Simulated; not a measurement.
# C3OH4F4, r2SCAN: a self-consistent calculation at fixed positions

Program: an electronic-structure code (development build), plane waves with its own PAW datasets. The system is an isolated atom, molecule or cluster in a periodic box.

## Input

Lengths are in Å, energies in eV and positions fractional. Keys for the starting density, mixing and convergence are left out.

```yaml
crystal:
  lattice:
    - [12.991168, 0.0, 0.0]
    - [0.0, 13.608038, 0.0]
    - [0.0, 0.0, 12.074204]
  atoms:
    - { symbol: C, position: [0.43316742, 0.607015266, 0.538807888] }
    - { symbol: O, position: [0.509705729, 0.564366155, 0.606515638] }
    - { symbol: C, position: [0.566703672, 0.50404081, 0.537287606] }
    - { symbol: C, position: [0.506621289, 0.415712131, 0.481439257] }
    - { symbol: H, position: [0.452540463, 0.641441868, 0.474910644] }
    - { symbol: H, position: [0.365710813, 0.54335137, 0.517051658] }
    - { symbol: H, position: [0.384991644, 0.650867346, 0.597332938] }
    - { symbol: F, position: [0.606365769, 0.551049517, 0.441351853] }
    - { symbol: H, position: [0.634289187, 0.478605976, 0.576881262] }
    - { symbol: F, position: [0.450434305, 0.387941935, 0.556369327] }
    - { symbol: F, position: [0.462022295, 0.439511496, 0.393484362] }
    - { symbol: F, position: [0.582626699, 0.349132654, 0.445333178] }
kpoints:
  mp_grid: { grid: [1, 1, 1], shift: [0.0, 0.0, 0.0] }
magnetization:
  spin_polarized: false
scf:
  occupations: { method: fermi_dirac, width: 0.0264 }
  lower_state_search: "off"
hamiltonian:
  pseudopotentials: { kind: paw }
  xc: r2scan
basis:
  ecutwfc: 500
```

## Result

- Free energy: -4621.9542 eV per cell, -385.1629 eV per atom (its zero depends on the PAW datasets)
- Energy extrapolated to zero smearing: -4621.9542 eV per cell
- Valence electrons: 50
- k-points at the start of the run: 1
- Spin: not polarised

Electrons near each atom are the smooth valence density's integral over a sphere (radii in Å: C 1.06, O 0.95, H 0.66, F 0.96). The spheres may overlap, only waves up to 11 Å⁻¹ are summed, and the values aren't ionic charges.

| Atom | Electrons |
|---|---|
| C 1 | 4.79 |
| O 2 | 6.01 |
| C 3 | 5.02 |
| C 4 | 6.48 |
| H 5 | 1.10 |
| H 6 | 0.72 |
| H 7 | 0.86 |
| F 8 | 6.83 |
| H 9 | 0.94 |
| F 10 | 7.04 |
| F 11 | 7.00 |
| F 12 | 6.83 |

Long-wave Fourier components of the smooth valence density, as its integral over the cell times exp(-iG·r), in electrons:

| h k l | d, Å | Re | Im |
|---|---|---|---|
| 0 1 0 | 13.608 | -41.0 | -5.91 |
| 1 0 0 | 12.991 | -44.4 | 3.66 |
| 0 0 1 | 12.074 | -44.1 | -0.79 |
| 1 1 0 | 9.397 | 37.8 | 2.56 |
| 1 -1 0 | 9.397 | 35.2 | -8.95 |
| 0 1 1 | 9.032 | 32.4 | 6.11 |
| 0 1 -1 | 9.032 | 39.7 | 4.93 |
| 1 0 1 | 8.844 | 41.4 | -3.14 |
| 1 0 -1 | 8.844 | 36.8 | -3.93 |
| 1 1 1 | 7.416 | -31.3 | -2.69 |
| 1 1 -1 | 7.416 | -35.2 | -1.90 |
| 1 -1 1 | 7.416 | -35.5 | 8.32 |
| 1 -1 -1 | 7.416 | -25.7 | 8.57 |
| 0 2 0 | 6.804 | 20.1 | 6.64 |

This state isn't known to be the ground state.
